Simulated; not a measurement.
# Ta2O9SrBa3, r2SCAN: a self-consistent calculation at fixed positions

Program: an electronic-structure code (development build), plane waves with its own PAW datasets. The cell is strained, with displaced atoms. It was generated, and needn't be a real material.

## Input

Lengths are in Å, energies in eV and positions fractional. Keys for the starting density, mixing and convergence are left out.

```yaml
crystal:
  lattice:
    - [2.95962, 5.178824, -0.004313]
    - [-2.89585, 5.142006, 0.055657]
    - [-0.075291, 0.037216, 7.827001]
  atoms:
    - { symbol: Ta, position: [0.339378, 0.33266, 0.166605] }
    - { symbol: Ta, position: [0.684286, 0.675102, 0.844435] }
    - { symbol: O, position: [0.161212, 0.665226, 0.336487] }
    - { symbol: O, position: [0.167586, 0.147843, 0.306506] }
    - { symbol: O, position: [0.663813, 0.182381, 0.340261] }
    - { symbol: O, position: [0.831604, 0.33929, 0.64985] }
    - { symbol: O, position: [0.337714, 0.831471, 0.670507] }
    - { symbol: O, position: [0.833079, 0.83073, 0.659558] }
    - { symbol: Sr, position: [0.987454, 0.996723, 0.492588] }
    - { symbol: Ba, position: [0.016842, 0.998465, 0.004899] }
    - { symbol: O, position: [0.517097, 0.487863, 0.988528] }
    - { symbol: O, position: [0.990407, 0.531954, 0.985538] }
    - { symbol: O, position: [0.529743, 0.000678, 0.00264] }
    - { symbol: Ba, position: [0.317499, 0.370229, 0.661743] }
    - { symbol: Ba, position: [0.674503, 0.675126, 0.339642] }
kpoints:
  mp_grid: { grid: [4, 4, 3], shift: [0.0, 0.5, 0.0] }
magnetization:
  spin_polarized: false
scf:
  occupations: { method: fermi_dirac }
  lower_state_search: "off"
hamiltonian:
  pseudopotentials: { kind: paw }
  xc: r2scan
basis:
  ecutwfc: 500
```

## Result

- Free energy: -46472.4142 eV per cell, -3098.1609 eV per atom (its zero depends on the PAW datasets)
- Energy extrapolated to zero smearing: -46472.4137 eV per cell
- Valence electrons: 120
- k-points at the start of the run: 24
- Spin: not polarised

Electrons near each atom are the smooth valence density's integral over a sphere (radii in Å: Ta 1.40, O 0.95, Sr 1.40, Ba 1.40). The spheres may overlap, only waves up to 11 Å⁻¹ are summed, and the values aren't ionic charges.

| Atom | Electrons |
|---|---|
| Ta 1 | 10.93 |
| Ta 2 | 11.22 |
| O 3 | 5.68 |
| O 4 | 5.65 |
| O 5 | 5.70 |
| O 6 | 5.64 |
| O 7 | 5.64 |
| O 8 | 5.70 |
| Sr 9 | 8.94 |
| Ba 10 | 7.34 |
| O 11 | 5.68 |
| O 12 | 5.77 |
| O 13 | 5.71 |
| Ba 14 | 7.34 |
| Ba 15 | 7.33 |

Long-wave Fourier components of the smooth valence density, as its integral over the cell times exp(-iG·r), in electrons:

| h k l | d, Å | Re | Im |
|---|---|---|---|
| 0 0 1 | 7.825 | 2.45 | -0.67 |
| 1 1 0 | 5.160 | -2.37 | 2.90 |
| 1 0 0 | 5.120 | -0.80 | 2.56 |
| 0 1 0 | 5.065 | -2.75 | 2.45 |
| 1 1 1 | 4.327 | -0.60 | -1.56 |
| 1 0 -1 | 4.309 | 2.04 | -0.35 |
| 0 1 1 | 4.295 | -23.0 | -2.21 |
| 1 1 -1 | 4.288 | -23.2 | 0.81 |
| 1 0 1 | 4.260 | -23.1 | 0.38 |
| 0 1 -1 | 4.210 | 4.85 | 2.64 |
| 0 0 2 | 3.913 | -0.41 | 0.80 |
| 1 1 2 | 3.133 | 14.5 | 1.34 |
| 0 1 2 | 3.130 | -4.27 | 0.41 |
| 1 0 -2 | 3.128 | 15.8 | 4.46 |

This state isn't known to be the ground state.
